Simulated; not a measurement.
# Th2C4, r2SCAN: a self-consistent calculation at fixed positions

Program: an electronic-structure code (development build), plane waves with its own PAW datasets. The cell matches entry 4124655 of the Crystallography Open Database, at 1.004 times its volume per atom.

## Input

Lengths are in Å, energies in eV and positions fractional. Keys for the starting density, mixing and convergence are left out.

```yaml
crystal:
  lattice:
    - [3.26968, 2.123039, 0.0]
    - [3.26968, -2.123039, 0.0]
    - [1.589285, 0.0, -6.374264]
  atoms:
    - { symbol: Th, position: [0.202, 0.798, 0.75] }
    - { symbol: Th, position: [0.798, 0.202, 0.25] }
    - { symbol: C, position: [0.422, 0.158, 0.918] }
    - { symbol: C, position: [0.842, 0.578, 0.582] }
    - { symbol: C, position: [0.578, 0.842, 0.082] }
    - { symbol: C, position: [0.158, 0.422, 0.418] }
kpoints:
  mp_grid: { grid: [5, 5, 3], shift: [0.5, 0.5, 0.0] }
magnetization:
  spin_polarized: false
scf:
  occupations: { method: fermi_dirac, width: 0.0285 }
  lower_state_search: "off"
hamiltonian:
  pseudopotentials: { kind: paw }
  xc: r2scan
basis:
  ecutwfc: 500
```

## Result

- Free energy: -27496.2363 eV per cell, -4582.7060 eV per atom (its zero depends on the PAW datasets)
- Energy extrapolated to zero smearing: -27496.2306 eV per cell
- Valence electrons: 40
- k-points at the start of the run: 24
- Spin: not polarised

Electrons near each atom are the smooth valence density's integral over a sphere (radii in Å: Th 1.40, C 1.06). The spheres may overlap, only waves up to 11 Å⁻¹ are summed, and the values aren't ionic charges.

| Atom | Electrons |
|---|---|
| Th 1 | 8.72 |
| Th 2 | 8.72 |
| C 3 | 4.06 |
| C 4 | 4.06 |
| C 5 | 4.06 |
| C 6 | 4.06 |

Long-wave Fourier components of the smooth valence density, as its integral over the cell times exp(-iG·r), in electrons:

| h k l | d, Å | Re | Im |
|---|---|---|---|
| 0 1 0 | 3.529 | 0.99 | 0.00 |
| 1 0 0 | 3.529 | 0.99 | 0.00 |
| 0 1 1 | 3.280 | -1.40 | 0.00 |
| 1 0 1 | 3.280 | 1.40 | 0.00 |
| 0 0 2 | 3.187 | -3.69 | 0.00 |
| 1 1 0 | 3.173 | -0.33 | 0.00 |
| 0 1 -1 | 2.925 | 11.7 | 0.00 |
| 1 0 -1 | 2.925 | -11.7 | 0.00 |
| 1 1 2 | 2.582 | -12.3 | 0.00 |
| 0 1 2 | 2.541 | 2.34 | 0.00 |
| 1 0 2 | 2.541 | 2.34 | 0.00 |
| 0 1 -2 | 2.221 | -5.22 | 0.00 |
| 1 0 -2 | 2.221 | -5.22 | 0.00 |
| 1 -1 0 | 2.123 | -2.52 | 0.00 |

This state isn't known to be the ground state.
